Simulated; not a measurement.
# Li2W2O4, PBE: a self-consistent calculation at fixed positions

Program: an electronic-structure code (development build), plane waves with its own PAW datasets. The cell is a known structure type with other elements put in, at an estimated volume. It was generated, and needn't be a real material.

## Input

Lengths are in Å, energies in eV and positions fractional. Keys for the starting density, mixing and convergence are left out.

```yaml
crystal:
  lattice:
    - [2.867109, 0.0, 0.0]
    - [0.0, 4.64909, 0.0]
    - [0.0, 0.0, 5.872158]
  atoms:
    - { symbol: Li, position: [0.25, 0.25, 0.125] }
    - { symbol: Li, position: [0.75, 0.75, 0.875] }
    - { symbol: W, position: [0.25, 0.25, 0.643] }
    - { symbol: W, position: [0.75, 0.75, 0.357] }
    - { symbol: O, position: [0.25, 0.75, 0.136] }
    - { symbol: O, position: [0.75, 0.25, 0.864] }
    - { symbol: O, position: [0.25, 0.75, 0.6] }
    - { symbol: O, position: [0.75, 0.25, 0.4] }
kpoints:
  mp_grid: { grid: [6, 4, 3], shift: [0.5, 0.5, 0.5] }
magnetization:
  spin_polarized: false
scf:
  occupations: { method: gaussian, width: 0.2731 }
  lower_state_search: "off"
hamiltonian:
  pseudopotentials: { kind: paw }
  xc: pbe
basis:
  ecutwfc: 420
```

## Result

- Free energy: -23448.3083 eV per cell, -2931.0385 eV per atom (its zero depends on the PAW datasets)
- Energy extrapolated to zero smearing: -23448.2155 eV per cell
- Valence electrons: 58
- k-points at the start of the run: 12
- Spin: not polarised

Electrons near each atom are the smooth valence density's integral over a sphere (radii in Å: Li 1.40, W 1.40, O 0.95). The spheres may overlap, only waves up to 11 Å⁻¹ are summed, and the values aren't ionic charges.

| Atom | Electrons |
|---|---|
| Li 1 | 3.18 |
| Li 2 | 3.18 |
| W 3 | 13.15 |
| W 4 | 13.15 |
| O 5 | 5.85 |
| O 6 | 5.85 |
| O 7 | 5.80 |
| O 8 | 5.80 |

Long-wave Fourier components of the smooth valence density, as its integral over the cell times exp(-iG·r), in electrons:

| h k l | d, Å | Re | Im |
|---|---|---|---|
| 0 0 1 | 5.872 | -12.5 | 0.00 |
| 0 1 1 | 3.645 | 12.5 | 0.00 |
| 0 1 -1 | 3.645 | -12.5 | 0.00 |
| 0 0 2 | 2.936 | -1.65 | 0.00 |
| 1 0 1 | 2.576 | 5.73 | 0.00 |
| 1 0 -1 | 2.576 | -5.73 | 0.00 |
| 0 1 2 | 2.482 | 0.43 | 0.00 |
| 0 1 -2 | 2.482 | -0.43 | 0.00 |
| 1 1 0 | 2.440 | 0.63 | 0.00 |
| 1 -1 0 | 2.440 | -0.63 | 0.00 |
| 0 2 0 | 2.325 | -28.1 | 0.00 |
| 1 1 1 | 2.253 | 2.96 | 0.00 |
| 1 1 -1 | 2.253 | 2.96 | 0.00 |
| 1 -1 1 | 2.253 | -2.96 | 0.00 |

This state isn't known to be the ground state.
